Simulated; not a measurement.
# AlP, PBE: a self-consistent calculation at fixed positions

Program: an electronic-structure code (development build), plane waves with its own PAW datasets. The cell matches entry 1011301 of the Crystallography Open Database, at 1.004 times its volume per atom.

## Input

Lengths are in Å, energies in eV and positions fractional. Keys for the starting density, mixing and convergence are left out.

```yaml
crystal:
  lattice:
    - [0.0, 2.713953, 2.713953]
    - [2.713953, 0.0, 2.713953]
    - [2.713953, 2.713953, 0.0]
  atoms:
    - { symbol: Al, position: [0.0, 0.0, 0.0] }
    - { symbol: P, position: [0.25, 0.25, 0.25] }
kpoints:
  mp_grid: { grid: [6, 6, 6], shift: [0.0, 0.0, 0.0] }
magnetization:
  spin_polarized: false
scf:
  occupations: { method: fermi_dirac }
  lower_state_search: "off"
hamiltonian:
  pseudopotentials: { kind: paw }
  xc: pbe
basis:
  ecutwfc: 420
```

## Result

- Free energy: -1294.4142 eV per cell, -647.2071 eV per atom (its zero depends on the PAW datasets)
- Energy extrapolated to zero smearing: -1294.4141 eV per cell
- Valence electrons: 8
- k-points at the start of the run: 16
- Spin: not polarised

Electrons near each atom are the smooth valence density's integral over a sphere (radii in Å: Al 1.40, P 1.39). The spheres may overlap, only waves up to 11 Å⁻¹ are summed, and the values aren't ionic charges.

| Atom | Electrons |
|---|---|
| Al 1 | 2.37 |
| P 2 | 4.81 |

Long-wave Fourier components of the smooth valence density, as its integral over the cell times exp(-iG·r), in electrons:

| h k l | d, Å | Re | Im |
|---|---|---|---|
| 0 1 0 | 3.134 | 0.59 | -2.06 |
| 1 0 0 | 3.134 | 0.59 | -2.06 |
| 1 1 1 | 3.134 | 0.59 | 2.06 |
| 0 0 1 | 3.134 | 0.59 | -2.06 |
| 0 1 1 | 2.714 | -1.13 | 0.00 |
| 1 0 1 | 2.714 | -1.13 | 0.00 |
| 1 1 0 | 2.714 | -1.13 | 0.00 |
| 1 1 2 | 1.919 | 0.07 | 0.00 |
| 1 2 1 | 1.919 | 0.07 | 0.00 |
| 1 -1 0 | 1.919 | 0.07 | 0.00 |
| 2 1 1 | 1.919 | 0.07 | 0.00 |
| 0 1 -1 | 1.919 | 0.07 | 0.00 |
| 1 0 -1 | 1.919 | 0.07 | 0.00 |
| 0 2 1 | 1.637 | -0.20 | -0.18 |

This state isn't known to be the ground state.
